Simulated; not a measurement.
# W2, PBE +U with spin-orbit coupling: a self-consistent calculation at fixed positions

Program: an electronic-structure code (development build), plane waves with its own PAW datasets. The cell matches entry 9006500 of the Crystallography Open Database, at 0.965 times its volume per atom.

## Input

Lengths are in Å, energies in eV and positions fractional. Keys for the starting density, mixing and convergence are left out.

```yaml
crystal:
  lattice:
    - [0.0, 0.0, 3.16039873]
    - [3.16039873, 0.0, 0.0]
    - [0.0, 3.16039873, 0.0]
  atoms:
    - { symbol: W, position: [0.0, 0.0, 0.0], spin: 1, spin_axis: [0.0, 1.0, 0.0] }
    - { symbol: W, position: [0.5, 0.5, 0.5], spin: 1, spin_axis: [0.0, 1.0, 0.0] }
kpoints:
  mp_grid: { grid: [6, 6, 6], shift: [0.0, 0.0, 0.0] }
magnetization:
  noncollinear: true
  spin_orbit: true
scf:
  occupations: { method: fermi_dirac }
hamiltonian:
  pseudopotentials: { kind: paw_fr }
  xc: pbe
  hubbard:
    projectors: all-electron-ortho-atomic
    sites: [{ species: W, l: d, u_eff: 3.75 }]
basis:
  ecutwfc: 420
```

## Result

- Free energy: -20810.0392 eV per cell, -10405.0196 eV per atom (its zero depends on the PAW datasets)
- Energy extrapolated to zero smearing: -20810.0298 eV per cell
- Valence electrons: 28
- k-points at the start of the run: 40
- Spin: spinor wavefunctions, with every site's spin moment under 0.01 μB

Electrons near each atom are the smooth valence density's integral over a sphere (radii in Å: W 1.40). The spheres may overlap, only waves up to 11 Å⁻¹ are summed, and the values aren't ionic charges.

| Atom | Electrons |
|---|---|
| W 1 | 12.70 |
| W 2 | 12.70 |

Eigenvalues of the Hubbard occupation matrices (spin and orbital together):

- W 1 5d: 0.36 0.36 0.36 0.36 0.48 0.48 0.65 0.65 0.65 0.65
- W 2 5d: 0.36 0.36 0.36 0.36 0.48 0.48 0.65 0.65 0.65 0.65

Long-wave Fourier components of the smooth valence density, as its integral over the cell times exp(-iG·r), in electrons:

| h k l | d, Å | Re | Im |
|---|---|---|---|
| 0 1 1 | 2.235 | 9.56 | 0.00 |
| 0 1 -1 | 2.235 | 9.56 | 0.00 |
| 1 0 1 | 2.235 | 9.56 | 0.00 |
| 1 0 -1 | 2.235 | 9.56 | 0.00 |
| 1 1 0 | 2.235 | 9.56 | 0.00 |
| 1 -1 0 | 2.235 | 9.56 | 0.00 |
| 0 0 2 | 1.580 | 4.18 | 0.00 |
| 0 2 0 | 1.580 | 4.18 | 0.00 |
| 2 0 0 | 1.580 | 4.18 | 0.00 |
| 1 1 2 | 1.290 | 2.01 | 0.00 |
| 1 1 -2 | 1.290 | 2.01 | 0.00 |
| 1 2 1 | 1.290 | 2.01 | 0.00 |
| 1 2 -1 | 1.290 | 2.01 | 0.00 |
| 1 -2 1 | 1.290 | 2.01 | 0.00 |

This state isn't known to be the ground state.
